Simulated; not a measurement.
# Mo4S7Ga, PBE: a self-consistent calculation at fixed positions

Program: an electronic-structure code (development build), plane waves with its own PAW datasets. The cell is a crystal's, with a point defect. It was generated, and needn't be a real material.

## Input

Lengths are in Å, energies in eV and positions fractional. Keys for the starting density, mixing and convergence are left out.

```yaml
crystal:
  lattice:
    - [0.051988, 4.863203, 4.886587]
    - [5.044345, 0.046581, 4.891993]
    - [5.007669, 4.831933, 0.083258]
  atoms:
    - { symbol: Mo, position: [0.400812, 0.405922, 0.396196] }
    - { symbol: Mo, position: [0.81077, 0.388317, 0.392048] }
    - { symbol: Mo, position: [0.38973, 0.400488, 0.804981] }
    - { symbol: Mo, position: [0.392531, 0.809708, 0.398997] }
    - { symbol: S, position: [0.634525, 0.633422, 0.634624] }
    - { symbol: S, position: [0.096885, 0.627345, 0.637964] }
    - { symbol: S, position: [0.63017, 0.634247, 0.095467] }
    - { symbol: S, position: [0.63943, 0.088107, 0.63376] }
    - { symbol: S, position: [0.593737, 0.126028, 0.135866] }
    - { symbol: S, position: [0.135684, 0.133517, 0.594417] }
    - { symbol: S, position: [0.135902, 0.592858, 0.13618] }
    - { symbol: Ga, position: [0.98914, 0.007592, 0.993919] }
kpoints:
  mp_grid: { grid: [3, 3, 3], shift: [0.0, 0.5, 0.0] }
magnetization:
  spin_polarized: false
scf:
  occupations: { method: fermi_dirac }
  lower_state_search: "off"
hamiltonian:
  pseudopotentials: { kind: paw }
  xc: pbe
total_charge: -1
basis:
  ecutwfc: 420
```

## Result

- Free energy: -29918.1333 eV per cell, -2493.1778 eV per atom (its zero depends on the PAW datasets)
- Energy extrapolated to zero smearing: -29918.1145 eV per cell
- Valence electrons: 112
- k-points at the start of the run: 14
- Spin: not polarised

Electrons near each atom are the smooth valence density's integral over a sphere (radii in Å: Mo 1.40, S 1.32, Ga 1.40). The spheres may overlap, only waves up to 11 Å⁻¹ are summed, and the values aren't ionic charges.

| Atom | Electrons |
|---|---|
| Mo 1 | 13.01 |
| Mo 2 | 12.86 |
| Mo 3 | 12.90 |
| Mo 4 | 12.88 |
| S 5 | 5.50 |
| S 6 | 5.67 |
| S 7 | 5.65 |
| S 8 | 5.56 |
| S 9 | 5.47 |
| S 10 | 5.47 |
| S 11 | 5.43 |
| Ga 12 | 12.22 |

Long-wave Fourier components of the smooth valence density, as its integral over the cell times exp(-iG·r), in electrons:

| h k l | d, Å | Re | Im |
|---|---|---|---|
| 1 1 1 | 5.715 | -10.1 | 12.0 |
| 0 1 0 | 5.641 | -15.4 | -6.72 |
| 1 0 0 | 5.636 | -15.0 | -6.38 |
| 0 0 1 | 5.586 | -15.4 | -6.23 |
| 0 1 1 | 4.999 | 18.9 | 4.24 |
| 1 1 0 | 4.847 | 20.1 | 4.46 |
| 1 0 1 | 4.824 | 19.9 | 5.76 |
| 1 2 1 | 3.511 | 16.7 | 1.94 |
| 1 1 2 | 3.476 | 16.6 | 0.99 |
| 1 -1 0 | 3.466 | 8.98 | 2.91 |
| 1 0 -1 | 3.449 | 9.19 | 0.32 |
| 2 1 1 | 3.447 | 16.6 | 1.66 |
| 0 1 -1 | 3.392 | 9.72 | -0.65 |
| 1 2 2 | 3.018 | 18.1 | 7.13 |

This state isn't known to be the ground state.
